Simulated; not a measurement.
# W2S8Sc3, r2SCAN: a self-consistent calculation at fixed positions

Program: an electronic-structure code (development build), plane waves with its own PAW datasets. The cell is a crystal's, with a point defect. It was generated, and needn't be a real material.

## Input

Lengths are in Å, energies in eV and positions fractional. Keys for the starting density, mixing and convergence are left out.

```yaml
crystal:
  lattice:
    - [0.002626, 5.356749, 5.345441]
    - [5.371396, 0.005423, 5.342644]
    - [5.369359, 5.351915, 0.007459]
  atoms:
    - { symbol: W, position: [0.996345, 0.990953, 0.00548] }
    - { symbol: W, position: [0.257756, 0.251794, 0.24773] }
    - { symbol: S, position: [0.380099, 0.387092, 0.37984] }
    - { symbol: S, position: [0.392948, 0.871141, 0.861978] }
    - { symbol: S, position: [0.378893, 0.384859, 0.84815] }
    - { symbol: S, position: [0.863745, 0.394335, 0.873552] }
    - { symbol: S, position: [0.857224, 0.383016, 0.378556] }
    - { symbol: S, position: [0.880159, 0.866498, 0.857729] }
    - { symbol: S, position: [0.377765, 0.846385, 0.384842] }
    - { symbol: S, position: [0.865745, 0.861128, 0.403767] }
    - { symbol: Sc, position: [0.629779, 0.62912, 0.617972] }
    - { symbol: Sc, position: [0.626603, 0.633151, 0.119698] }
    - { symbol: Sc, position: [0.627163, 0.125773, 0.617922] }
kpoints:
  mp_grid: { grid: [3, 3, 3], shift: [0.5, 0.0, 0.0] }
magnetization:
  spin_polarized: false
scf:
  occupations: { method: fermi_dirac }
  lower_state_search: "off"
hamiltonian:
  pseudopotentials: { kind: paw }
  xc: r2scan
total_charge: -1
basis:
  ecutwfc: 500
```

## Result

- Free energy: -34468.0845 eV per cell, -2651.3911 eV per atom (its zero depends on the PAW datasets)
- Energy extrapolated to zero smearing: -34467.8554 eV per cell
- Valence electrons: 110
- k-points at the start of the run: 14
- Spin: not polarised

Electrons near each atom are the smooth valence density's integral over a sphere (radii in Å: W 1.40, S 1.32, Sc 1.40). The spheres may overlap, only waves up to 11 Å⁻¹ are summed, and the values aren't ionic charges.

| Atom | Electrons |
|---|---|
| W 1 | 12.22 |
| W 2 | 12.19 |
| S 3 | 5.41 |
| S 4 | 5.49 |
| S 5 | 5.37 |
| S 6 | 5.37 |
| S 7 | 5.49 |
| S 8 | 5.41 |
| S 9 | 5.38 |
| S 10 | 5.43 |
| Sc 11 | 9.56 |
| Sc 12 | 9.53 |
| Sc 13 | 9.53 |

Long-wave Fourier components of the smooth valence density, as its integral over the cell times exp(-iG·r), in electrons:

| h k l | d, Å | Re | Im |
|---|---|---|---|
| 1 1 1 | 6.188 | 3.73 | 3.55 |
| 1 0 0 | 6.184 | -9.54 | 9.93 |
| 0 1 0 | 6.179 | 3.11 | -1.74 |
| 0 0 1 | 6.176 | 2.59 | -3.56 |
| 0 1 1 | 5.369 | -0.35 | 8.79 |
| 1 0 1 | 5.352 | 0.51 | -8.31 |
| 1 1 0 | 5.340 | -0.36 | -7.06 |
| 1 1 2 | 3.791 | 10.8 | 0.05 |
| 1 -1 0 | 3.790 | 25.4 | -0.49 |
| 1 2 1 | 3.788 | 10.8 | -0.06 |
| 1 0 -1 | 3.785 | 25.3 | -0.81 |
| 2 1 1 | 3.784 | 25.2 | 0.74 |
| 0 1 -1 | 3.776 | 10.8 | -0.16 |
| 1 2 2 | 3.237 | 21.1 | -20.8 |

This state isn't known to be the ground state.
